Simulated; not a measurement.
# Br8Pa2, r2SCAN +U: a self-consistent calculation at fixed positions

Program: an electronic-structure code (development build), plane waves with its own PAW datasets. The cell is strained, with displaced atoms. It was generated, and needn't be a real material.

## Input

Lengths are in Å, energies in eV and positions fractional. Keys for the starting density, mixing and convergence are left out.

```yaml
crystal:
  lattice:
    - [-4.330056, 4.381487, 3.90647]
    - [4.333295, -4.40882, 3.940373]
    - [4.309316, 4.38808, -3.936782]
  atoms:
    - { symbol: Br, position: [0.350253, 0.784199, 0.530058] }
    - { symbol: Br, position: [0.808303, 0.754067, 0.454185] }
    - { symbol: Br, position: [0.75425, 0.803991, 0.946622] }
    - { symbol: Br, position: [0.814139, 0.380895, 0.045929] }
    - { symbol: Br, position: [0.624593, 0.186739, 0.427955] }
    - { symbol: Br, position: [0.195692, 0.63575, 0.93103] }
    - { symbol: Br, position: [0.248317, 0.192891, 0.059224] }
    - { symbol: Br, position: [0.189943, 0.25472, 0.538504] }
    - { symbol: Pa, position: [0.122527, 0.892783, 0.262874] }
    - { symbol: Pa, position: [0.889584, 0.125661, 0.753168] }
kpoints:
  mp_grid: { grid: [3, 3, 3], shift: [0.5, 0.5, 0.5] }
magnetization:
  spin_polarized: false
scf:
  occupations: { method: fermi_dirac, width: 0.0323 }
  lower_state_search: "off"
hamiltonian:
  pseudopotentials: { kind: paw }
  xc: r2scan
  hubbard:
    projectors: all-electron-ortho-atomic
    sites: [{ species: Pa, l: f, u_eff: 2.67 }]
basis:
  ecutwfc: 500
```

## Result

- Free energy: -49669.7037 eV per cell, -4966.9704 eV per atom (its zero depends on the PAW datasets)
- Energy extrapolated to zero smearing: -49669.6929 eV per cell
- Valence electrons: 82
- k-points at the start of the run: 14
- Spin: not polarised

Electrons near each atom are the smooth valence density's integral over a sphere (radii in Å: Br 1.40, Pa 1.40). The spheres may overlap, only waves up to 11 Å⁻¹ are summed, and the values aren't ionic charges.

| Atom | Electrons |
|---|---|
| Br 1 | 6.19 |
| Br 2 | 6.25 |
| Br 3 | 6.23 |
| Br 4 | 6.22 |
| Br 5 | 6.18 |
| Br 6 | 6.17 |
| Br 7 | 6.24 |
| Br 8 | 6.29 |
| Pa 9 | 9.69 |
| Pa 10 | 9.67 |

Eigenvalues of the Hubbard occupation matrices (for one spin):

- Pa 9 5f: 0.03 0.03 0.04 0.05 0.09 0.09 0.48
- Pa 10 5f: 0.02 0.03 0.03 0.04 0.08 0.09 0.56

Long-wave Fourier components of the smooth valence density, as its integral over the cell times exp(-iG·r), in electrons:

| h k l | d, Å | Re | Im |
|---|---|---|---|
| 1 -1 0 | 6.170 | 2.34 | 0.10 |
| 0 0 1 | 6.141 | -0.94 | -1.07 |
| 0 1 -1 | 5.868 | -13.0 | 1.02 |
| 1 0 0 | 5.827 | 15.0 | -1.21 |
| 0 1 0 | 5.812 | 13.3 | -0.03 |
| 1 0 -1 | 5.807 | 13.8 | 0.01 |
| 1 -1 1 | 4.385 | -19.2 | -0.30 |
| 1 -1 -1 | 4.321 | 18.8 | 0.06 |
| 1 1 -1 | 3.923 | -0.56 | -1.59 |
| 1 -2 1 | 3.514 | -0.05 | 0.16 |
| 0 1 -2 | 3.502 | -0.93 | 0.15 |
| 2 -1 0 | 3.496 | 2.70 | 0.85 |
| 1 0 1 | 3.486 | -0.21 | 2.32 |
| 1 -2 0 | 3.486 | 2.66 | -0.38 |

A later search on this cell and these settings reached a lower state, so the state above isn't the ground state.
